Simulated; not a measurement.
# Th2TeN2, PBE: a self-consistent calculation at fixed positions

Program: an electronic-structure code (development build), plane waves with its own PAW datasets. The cell matches entry 2106252 of the Crystallography Open Database, at 1.019 times its volume per atom.

## Input

Lengths are in Å, energies in eV and positions fractional. Keys for the starting density, mixing and convergence are left out.

```yaml
crystal:
  lattice:
    - [0.0, 4.119898, 0.0]
    - [4.119898, 0.0, 0.0]
    - [2.059949, 2.059949, -6.548323]
  atoms:
    - { symbol: Th, position: [0.344, 0.344, 0.312] }
    - { symbol: Th, position: [0.656, 0.656, 0.688] }
    - { symbol: Te, position: [0.0, 0.0, 0.0] }
    - { symbol: "N", position: [0.25, 0.75, 0.5] }
    - { symbol: "N", position: [0.75, 0.25, 0.5] }
kpoints:
  mp_grid: { grid: [5, 5, 3], shift: [0.5, 0.5, 0.0] }
magnetization:
  spin_polarized: false
scf:
  occupations: { method: fermi_dirac }
  lower_state_search: "off"
hamiltonian:
  pseudopotentials: { kind: paw }
  xc: pbe
basis:
  ecutwfc: 420
```

## Result

- Free energy: -34224.0956 eV per cell, -6844.8191 eV per atom (its zero depends on the PAW datasets)
- Energy extrapolated to zero smearing: -34224.0956 eV per cell
- Valence electrons: 50
- k-points at the start of the run: 24
- Spin: not polarised

Electrons near each atom are the smooth valence density's integral over a sphere (radii in Å: Th 1.40, Te 1.40, N 1.02). The spheres may overlap, only waves up to 11 Å⁻¹ are summed, and the values aren't ionic charges.

| Atom | Electrons |
|---|---|
| Th 1 | 8.62 |
| Th 2 | 8.62 |
| Te 3 | 14.19 |
| N 4 | 4.91 |
| N 5 | 4.91 |

Long-wave Fourier components of the smooth valence density, as its integral over the cell times exp(-iG·r), in electrons:

| h k l | d, Å | Re | Im |
|---|---|---|---|
| 0 0 1 | 6.548 | -2.44 | 0.00 |
| 0 1 0 | 3.930 | 4.97 | 0.00 |
| 0 1 1 | 3.930 | 4.97 | 0.00 |
| 1 0 0 | 3.930 | 4.97 | 0.00 |
| 1 0 1 | 3.930 | 4.97 | 0.00 |
| 0 0 2 | 3.274 | 11.3 | 0.00 |
| 0 1 2 | 2.996 | 17.0 | 0.00 |
| 0 1 -1 | 2.996 | 17.0 | 0.00 |
| 1 0 2 | 2.996 | 17.0 | 0.00 |
| 1 0 -1 | 2.996 | 17.0 | 0.00 |
| 1 1 1 | 2.913 | 9.50 | 0.00 |
| 1 -1 0 | 2.913 | 9.50 | 0.00 |
| 1 1 0 | 2.662 | 12.4 | 0.00 |
| 1 1 2 | 2.662 | 12.4 | 0.00 |

This state isn't known to be the ground state.
